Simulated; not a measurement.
# Pr2, r2SCAN: a self-consistent calculation at fixed positions

Program: an electronic-structure code (development build), plane waves with its own PAW datasets. The system is an isolated atom, molecule or cluster in a periodic box.

## Input

Lengths are in Å, energies in eV and positions fractional. Keys for the starting density, mixing and convergence are left out.

```yaml
crystal:
  lattice:
    - [10.802944, 0.0, 0.0]
    - [0.0, 11.918641, 0.0]
    - [0.0, 0.0, 11.438253]
  atoms:
    - { symbol: Pr, position: [0.765865, 0.02166, 0.986508] }
    - { symbol: Pr, position: [0.669701, 0.306077, 0.918622] }
kpoints:
  mp_grid: { grid: [1, 1, 1], shift: [0.0, 0.0, 0.0] }
magnetization:
  spin_polarized: false
scf:
  occupations: { method: gaussian, width: 0.2403 }
hamiltonian:
  pseudopotentials: { kind: paw }
  xc: r2scan
basis:
  ecutwfc: 500
```

## Result

- Free energy: -13886.8422 eV per cell, -6943.4211 eV per atom (its zero depends on the PAW datasets)
- Energy extrapolated to zero smearing: -13886.2894 eV per cell
- Valence electrons: 26
- k-points at the start of the run: 1
- Spin: not polarised

Electrons near each atom are the smooth valence density's integral over a sphere (radii in Å: Pr 1.40). The spheres may overlap, only waves up to 11 Å⁻¹ are summed, and the values aren't ionic charges.

| Atom | Electrons |
|---|---|
| Pr 1 | 10.38 |
| Pr 2 | 10.38 |

Long-wave Fourier components of the smooth valence density, as its integral over the cell times exp(-iG·r), in electrons:

| h k l | d, Å | Re | Im |
|---|---|---|---|
| 0 1 0 | 11.919 | 7.88 | -13.1 |
| 0 0 1 | 11.438 | 22.5 | 6.90 |
| 1 0 0 | 10.803 | -4.57 | 22.3 |
| 0 1 1 | 8.253 | 13.1 | -11.8 |
| 0 1 -1 | 8.253 | 2.47 | -9.97 |
| 1 1 0 | 8.004 | 13.7 | 12.6 |
| 1 -1 0 | 8.004 | -7.94 | 2.80 |
| 1 0 1 | 7.854 | -9.27 | 16.9 |
| 1 0 -1 | 7.854 | 2.11 | 22.0 |
| 1 1 1 | 6.558 | 9.85 | 16.8 |
| 1 1 -1 | 6.558 | 13.2 | 6.29 |
| 1 -1 1 | 6.558 | -3.71 | 0.15 |
| 1 -1 -1 | 6.558 | -9.42 | 6.97 |
| 0 2 0 | 5.959 | 1.75 | 3.30 |

This state isn't known to be the ground state.
